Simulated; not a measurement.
# Ce3Pd3Mg3, PBEsol: a self-consistent calculation at fixed positions

Program: an electronic-structure code (development build), plane waves with its own PAW datasets. The cell matches entry 1534570 of the Crystallography Open Database, at 1.048 times its volume per atom.

## Input

Lengths are in Å, energies in eV and positions fractional. Keys for the starting density, mixing and convergence are left out.

```yaml
crystal:
  lattice:
    - [3.896445, 6.748837, 0.0]
    - [-3.896445, 6.748837, 0.0]
    - [0.0, 0.0, 4.16782]
  atoms:
    - { symbol: Ce, position: [0.58362, 0.41638, 0.5] }
    - { symbol: Ce, position: [0.41638, 0.0, 0.5] }
    - { symbol: Ce, position: [0.0, 0.58362, 0.5] }
    - { symbol: Pd, position: [0.0, 0.0, 0.5] }
    - { symbol: Mg, position: [0.2375, 0.7625, 0.0] }
    - { symbol: Mg, position: [0.7625, 0.0, 0.0] }
    - { symbol: Mg, position: [0.0, 0.2375, 0.0] }
    - { symbol: Pd, position: [0.3333, 0.3334, 0.0] }
    - { symbol: Pd, position: [0.6667, 0.6666, 0.0] }
kpoints:
  mp_grid: { grid: [3, 3, 4], shift: [0.0, 0.0, 0.5] }
magnetization:
  spin_polarized: false
scf:
  occupations: { method: fermi_dirac }
  lower_state_search: "off"
hamiltonian:
  pseudopotentials: { kind: paw }
  xc: pbesol
basis:
  ecutwfc: 420
```

## Result

- Free energy: -45914.7266 eV per cell, -5101.6363 eV per atom (its zero depends on the PAW datasets)
- Energy extrapolated to zero smearing: -45914.3080 eV per cell
- Valence electrons: 120
- k-points at the start of the run: 8
- Spin: not polarised

Electrons near each atom are the smooth valence density's integral over a sphere (radii in Å: Ce 1.40, Pd 1.40, Mg 1.40). The spheres may overlap, only waves up to 11 Å⁻¹ are summed, and the values aren't ionic charges.

| Atom | Electrons |
|---|---|
| Ce 1 | 9.26 |
| Ce 2 | 9.26 |
| Ce 3 | 9.26 |
| Pd 4 | 17.27 |
| Mg 5 | 8.98 |
| Mg 6 | 8.98 |
| Mg 7 | 8.98 |
| Pd 8 | 17.23 |
| Pd 9 | 17.23 |

Long-wave Fourier components of the smooth valence density, as its integral over the cell times exp(-iG·r), in electrons:

| h k l | d, Å | Re | Im |
|---|---|---|---|
| 0 1 0 | 6.749 | 3.50 | 0.00 |
| 1 0 0 | 6.749 | 3.52 | 0.00 |
| 1 1 0 | 6.749 | 3.52 | 0.00 |
| 0 0 1 | 4.168 | 17.6 | 0.00 |
| 1 -1 0 | 3.896 | 26.9 | 2.35 |
| 1 2 0 | 3.896 | 26.9 | 2.35 |
| 2 1 0 | 3.896 | 26.9 | -2.35 |
| 0 1 1 | 3.546 | -13.2 | 0.00 |
| 0 1 -1 | 3.546 | -13.2 | 0.00 |
| 1 0 1 | 3.546 | -13.2 | 0.00 |
| 1 0 -1 | 3.546 | -13.2 | 0.00 |
| 1 1 1 | 3.546 | -13.2 | 0.00 |
| 1 1 -1 | 3.546 | -13.2 | 0.00 |
| 0 2 0 | 3.374 | 3.63 | 0.00 |

This state isn't known to be the ground state.
